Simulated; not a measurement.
# Ru3V, PBE: a self-consistent calculation at fixed positions

Program: an electronic-structure code (development build), plane waves with its own PAW datasets. The cell is a known structure type with other elements put in, at an estimated volume. It was generated, and needn't be a real material.

## Input

Lengths are in Å, energies in eV and positions fractional. Keys for the starting density, mixing and convergence are left out.

```yaml
crystal:
  lattice:
    - [0.0, 3.79618542, 0.0]
    - [3.79618542, 0.0, 0.0]
    - [1.89809271, 1.89809271, -3.8252964]
  atoms:
    - { symbol: Ru, position: [0.5, 0.5, 0.0], spin: 2, spin_axis: [1.0, 0.0, 0.0] }
    - { symbol: Ru, position: [0.75, 0.25, 0.5], spin: 2, spin_axis: [1.0, 0.0, 0.0] }
    - { symbol: Ru, position: [0.25, 0.75, 0.5], spin: 2, spin_axis: [1.0, 0.0, 0.0] }
    - { symbol: V, position: [0.0, 0.0, 0.0], spin: 2, spin_axis: [1.0, 0.0, 0.0] }
kpoints:
  mp_grid: { grid: [5, 5, 5], shift: [0.0, 0.0, 0.0] }
magnetization:
  noncollinear: true
  spin_orbit: false
  spin_spiral: { q: [0.19, -0.225, -0.303] }
scf:
  occupations: { method: methfessel_paxton, width: 0.0211 }
hamiltonian:
  pseudopotentials: { kind: paw }
  xc: pbe
basis:
  ecutwfc: 420
```

## Result

- Free energy: -20548.7444 eV per cell, -5137.1861 eV per atom (its zero depends on the PAW datasets)
- Energy extrapolated to zero smearing: -20548.7444 eV per cell
- Valence electrons: 61
- k-points at the start of the run: 63
- Spin: spinor wavefunctions, with every site's spin moment under 0.01 μB

Electrons near each atom are the smooth valence density's integral over a sphere (radii in Å: Ru 1.40, V 1.40). The spheres may overlap, only waves up to 11 Å⁻¹ are summed, and the values aren't ionic charges.

| Atom | Electrons |
|---|---|
| Ru 1 | 15.36 |
| Ru 2 | 15.37 |
| Ru 3 | 15.37 |
| V 4 | 12.46 |

Long-wave Fourier components of the smooth valence density, as its integral over the cell times exp(-iG·r), in electrons:

| h k l | d, Å | Re | Im |
|---|---|---|---|
| 0 0 1 | 3.825 | -1.89 | 0.00 |
| 0 1 0 | 3.401 | -1.62 | 0.00 |
| 0 1 1 | 3.401 | -1.62 | 0.00 |
| 1 0 0 | 3.401 | -1.62 | 0.00 |
| 1 0 1 | 3.401 | -1.62 | 0.00 |
| 1 1 1 | 2.684 | -1.00 | 0.00 |
| 1 -1 0 | 2.684 | -1.00 | 0.00 |
| 1 1 0 | 2.197 | 26.2 | 0.00 |
| 1 1 2 | 2.197 | 26.2 | 0.00 |
| 1 -1 1 | 2.197 | 26.2 | 0.00 |
| 1 -1 -1 | 2.197 | 26.2 | 0.00 |
| 0 1 2 | 2.117 | -0.29 | 0.00 |
| 0 1 -1 | 2.117 | -0.29 | 0.00 |
| 1 0 2 | 2.117 | -0.29 | 0.00 |

This state isn't known to be the ground state.
